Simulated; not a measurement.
# B2Tm2Rh6, a composed functional +U: a self-consistent calculation at fixed positions

Program: an electronic-structure code (development build), plane waves with its own PAW datasets. The cell is disordered. It was generated, and needn't be a real material.

## Input

Lengths are in Å, energies in eV and positions fractional. Keys for the starting density, mixing and convergence are left out.

```yaml
crystal:
  lattice:
    - [5.144398, 0.013906, -0.475736]
    - [0.93969, 5.77452, -0.025542]
    - [-0.153006, 0.228865, 5.024412]
  atoms:
    - { symbol: B, position: [0.840164, 0.673893, 0.542491] }
    - { symbol: B, position: [0.609335, 0.102809, 0.272072] }
    - { symbol: Tm, position: [0.505252, 0.574274, 0.188174] }
    - { symbol: Tm, position: [0.255752, 0.201499, 0.909796] }
    - { symbol: Rh, position: [0.068777, 0.382239, 0.394105] }
    - { symbol: Rh, position: [0.475286, 0.832532, 0.656332] }
    - { symbol: Rh, position: [0.631031, 0.414568, 0.709372] }
    - { symbol: Rh, position: [0.077299, 0.860995, 0.330538] }
    - { symbol: Rh, position: [0.953372, 0.615595, 0.965713] }
    - { symbol: Rh, position: [0.794114, 0.031345, 0.921902] }
kpoints:
  mp_grid: { grid: [4, 3, 4], shift: [0.0, 0.5, 0.5] }
magnetization:
  spin_polarized: false
scf:
  occupations: { method: fermi_dirac }
hamiltonian:
  pseudopotentials: { kind: paw }
  xc:
    exchange: { pbe: { weight: 1.0, kappa: 0.547, mu: 0.275 } }
    correlation: pbe
  hubbard:
    projectors: all-electron-ortho-atomic
    sites:
      - { species: Rh, l: d, u: 4.5, j: 0.84 }
      - { species: Tm, l: f, u: 3.42, j: 0.71 }
basis:
  ecutwfc: 420
```

## Result

- Free energy: -64823.6091 eV per cell, -6482.3609 eV per atom (its zero depends on the PAW datasets)
- Energy extrapolated to zero smearing: -64823.2750 eV per cell
- Valence electrons: 154
- k-points at the start of the run: 24
- Spin: not polarised

Electrons near each atom are the smooth valence density's integral over a sphere (radii in Å: B 1.15, Tm 1.40, Rh 1.40). The spheres may overlap, only waves up to 11 Å⁻¹ are summed, and the values aren't ionic charges.

| Atom | Electrons |
|---|---|
| B 1 | 3.05 |
| B 2 | 2.42 |
| Tm 3 | 21.23 |
| Tm 4 | 21.26 |
| Rh 5 | 16.43 |
| Rh 6 | 16.69 |
| Rh 7 | 16.74 |
| Rh 8 | 16.62 |
| Rh 9 | 16.85 |
| Rh 10 | 16.77 |

Eigenvalues of the Hubbard occupation matrices (for one spin):

- Tm 3 4f: 0.75 0.78 0.82 0.98 0.99 0.99 0.99
- Tm 4 4f: 0.77 0.80 0.83 0.98 0.98 0.99 0.99
- Rh 5 4d: 0.78 0.81 0.86 0.89 0.90
- Rh 6 4d: 0.76 0.83 0.84 0.86 0.91
- Rh 7 4d: 0.75 0.82 0.86 0.88 0.90
- Rh 8 4d: 0.77 0.80 0.85 0.88 0.88
- Rh 9 4d: 0.73 0.83 0.86 0.88 0.89
- Rh 10 4d: 0.75 0.78 0.84 0.89 0.90

Long-wave Fourier components of the smooth valence density, as its integral over the cell times exp(-iG·r), in electrons:

| h k l | d, Å | Re | Im |
|---|---|---|---|
| 0 1 0 | 5.763 | -14.7 | 4.10 |
| 1 0 0 | 5.054 | -1.45 | -2.15 |
| 0 0 1 | 4.986 | 18.3 | 4.92 |
| 1 1 0 | 4.164 | -2.37 | -9.40 |
| 0 1 1 | 3.881 | 18.3 | 3.94 |
| 1 0 -1 | 3.805 | 13.0 | 17.5 |
| 0 1 -1 | 3.669 | -11.1 | -21.9 |
| 1 -1 0 | 3.517 | 18.3 | -1.23 |
| 1 0 1 | 3.340 | -9.19 | -9.17 |
| 1 1 -1 | 3.305 | -13.5 | 31.5 |
| 1 1 1 | 3.097 | -4.86 | -3.08 |
| 1 -1 -1 | 3.060 | 11.9 | 2.36 |
| 0 2 0 | 2.881 | 5.79 | 0.89 |
| 1 -1 1 | 2.719 | 23.0 | -11.9 |

This state isn't known to be the ground state.
